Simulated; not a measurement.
# Ba2LaOsO6, PBEsol +U: a self-consistent calculation at fixed positions

Program: an electronic-structure code (development build), plane waves with its own PAW datasets. The cell is a known structure type with other elements put in, at an estimated volume. It was generated, and needn't be a real material.

## Input

Lengths are in Å, energies in eV and positions fractional. Keys for the starting density, mixing and convergence are left out.

```yaml
crystal:
  lattice:
    - [0.0, 4.17855986, 4.17855986]
    - [4.17855986, 0.0, 4.17855986]
    - [4.17855986, 4.17855986, 0.0]
  atoms:
    - { symbol: Ba, position: [0.25, 0.25, 0.25] }
    - { symbol: Ba, position: [0.75, 0.75, 0.75] }
    - { symbol: La, position: [0.5, 0.5, 0.5] }
    - { symbol: Os, position: [0.0, 0.0, 0.0] }
    - { symbol: O, position: [0.767, 0.233, 0.233] }
    - { symbol: O, position: [0.233, 0.767, 0.233] }
    - { symbol: O, position: [0.233, 0.767, 0.767] }
    - { symbol: O, position: [0.767, 0.233, 0.767] }
    - { symbol: O, position: [0.233, 0.233, 0.767] }
    - { symbol: O, position: [0.767, 0.767, 0.233] }
kpoints:
  mp_grid: { grid: [4, 4, 4], shift: [0.0, 0.0, 0.0] }
magnetization:
  spin_polarized: true
scf:
  occupations: { method: fermi_dirac }
hamiltonian:
  pseudopotentials: { kind: paw }
  xc: pbesol
  hubbard:
    projectors: all-electron-ortho-atomic
    sites: [{ species: Os, l: d, u_eff: 0.69 }]
    double_counting: amf
basis:
  ecutwfc: 420
```

## Result

- Free energy: -32511.6582 eV per cell, -3251.1658 eV per atom (its zero depends on the PAW datasets)
- Energy extrapolated to zero smearing: -32511.6189 eV per cell
- Valence electrons: 83
- k-points at the start of the run: 8
- Spin: collinear
- Total spin moment of the cell: about 2.6 μB

Electrons near each atom are the smooth valence density's integral over a sphere (radii in Å: Ba 1.40, La 1.40, Os 1.40, O 0.95). The spheres may overlap, only waves up to 11 Å⁻¹ are summed, and the values aren't ionic charges. The spin moments are the program's own, from other spheres that don't overlap.

| Atom | Electrons | Spin moment, μB |
|---|---|---|
| Ba 1 | 7.37 | 0.02 |
| Ba 2 | 7.37 | 0.02 |
| La 3 | 8.75 | 0.02 |
| Os 4 | 15.70 | 1.09 |
| O 5 | 5.72 | 0.09 |
| O 6 | 5.72 | 0.09 |
| O 7 | 5.72 | 0.09 |
| O 8 | 5.72 | 0.09 |
| O 9 | 5.72 | 0.09 |
| O 10 | 5.72 | 0.09 |

Eigenvalues of the Hubbard occupation matrices (spin up; spin down):

- Os 4 5d: 0.47 0.47 0.94 0.94 0.94; 0.41 0.41 0.41 0.45 0.45

Long-wave Fourier components of the smooth valence density, as the integral over the cell of the density times exp(-iG·r), in electrons:

| h k l | d, Å | Re | Im |
|---|---|---|---|
| 0 0 1 | 4.825 | 8.61 | 0.00 |
| 0 1 0 | 4.825 | 8.61 | 0.00 |
| 1 0 0 | 4.825 | 8.61 | 0.00 |
| 1 1 1 | 4.825 | 8.61 | 0.00 |
| 0 1 1 | 4.179 | 17.6 | 0.00 |
| 1 0 1 | 4.179 | 17.6 | 0.00 |
| 1 1 0 | 4.179 | 17.6 | 0.00 |
| 0 1 -1 | 2.955 | 10.8 | 0.00 |
| 1 0 -1 | 2.955 | 10.8 | 0.00 |
| 1 1 2 | 2.955 | 10.8 | 0.00 |
| 1 2 1 | 2.955 | 10.8 | 0.00 |
| 1 -1 0 | 2.955 | 10.8 | 0.00 |
| 2 1 1 | 2.955 | 10.8 | 0.00 |
| 0 1 2 | 2.520 | 3.56 | 0.00 |

This state isn't known to be the ground state.
